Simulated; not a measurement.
# Si2EuLa2, a composed functional: a self-consistent calculation at fixed positions

Program: an electronic-structure code (development build), plane waves with its own PAW datasets. The cell is a known structure type with other elements put in, at an estimated volume. It was generated, and needn't be a real material.

## Input

Lengths are in Å, energies in eV and positions fractional. Keys for the starting density, mixing and convergence are left out.

```yaml
crystal:
  lattice:
    - [0.0, 4.783482, 0.0]
    - [4.783482, 0.0, 0.0]
    - [2.391741, 2.391741, -5.550023]
  atoms:
    - { symbol: Si, position: [0.38, 0.38, 0.24] }
    - { symbol: Si, position: [0.62, 0.62, 0.76] }
    - { symbol: Eu, position: [0.0, 0.0, 0.0] }
    - { symbol: La, position: [0.75, 0.25, 0.5] }
    - { symbol: La, position: [0.25, 0.75, 0.5] }
kpoints:
  mp_grid: { grid: [4, 4, 3], shift: [0.0, 0.0, 0.0] }
magnetization:
  spin_polarized: false
scf:
  occupations: { method: fermi_dirac, width: 0.1203 }
  lower_state_search: standard
hamiltonian:
  pseudopotentials: { kind: paw }
  xc: { exchange: r2scan, correlation: pbesol }
basis:
  ecutwfc: 500
```

## Result

- Free energy: -22616.3454 eV per cell, -4523.2691 eV per atom (its zero depends on the PAW datasets)
- Energy extrapolated to zero smearing: -22616.2074 eV per cell
- Valence electrons: 47
- k-points at the start of the run: 26 (the crystal's symmetry wasn't imposed)
- Spin: not polarised

Electrons near each atom are the smooth valence density's integral over a sphere (radii in Å: Si 1.40, Eu 1.40, La 1.40). The spheres may overlap, only waves up to 11 Å⁻¹ are summed, and the values aren't ionic charges.

| Atom | Electrons |
|---|---|
| Si 1 | 3.50 |
| Si 2 | 3.50 |
| Eu 3 | 14.68 |
| La 4 | 8.52 |
| La 5 | 8.52 |

Long-wave Fourier components of the smooth valence density, as its integral over the cell times exp(-iG·r), in electrons:

| h k l | d, Å | Re | Im |
|---|---|---|---|
| 0 0 1 | 5.550 | -1.74 | 0.00 |
| 0 1 0 | 4.393 | 9.07 | 0.00 |
| 0 1 1 | 4.393 | 9.07 | 0.00 |
| 1 0 0 | 4.393 | 9.07 | 0.00 |
| 1 0 1 | 4.393 | 9.07 | 0.00 |
| 1 1 1 | 3.382 | 4.03 | 0.00 |
| 1 -1 0 | 3.382 | 4.02 | 0.00 |
| 0 1 2 | 2.927 | 10.9 | 0.00 |
| 0 1 -1 | 2.927 | 10.9 | 0.00 |
| 1 0 2 | 2.927 | 10.9 | 0.00 |
| 1 0 -1 | 2.927 | 10.8 | 0.00 |
| 1 1 0 | 2.888 | 16.8 | 0.00 |
| 1 1 2 | 2.888 | 16.8 | 0.00 |
| 1 -1 1 | 2.888 | 16.8 | 0.00 |

This state isn't known to be the ground state.
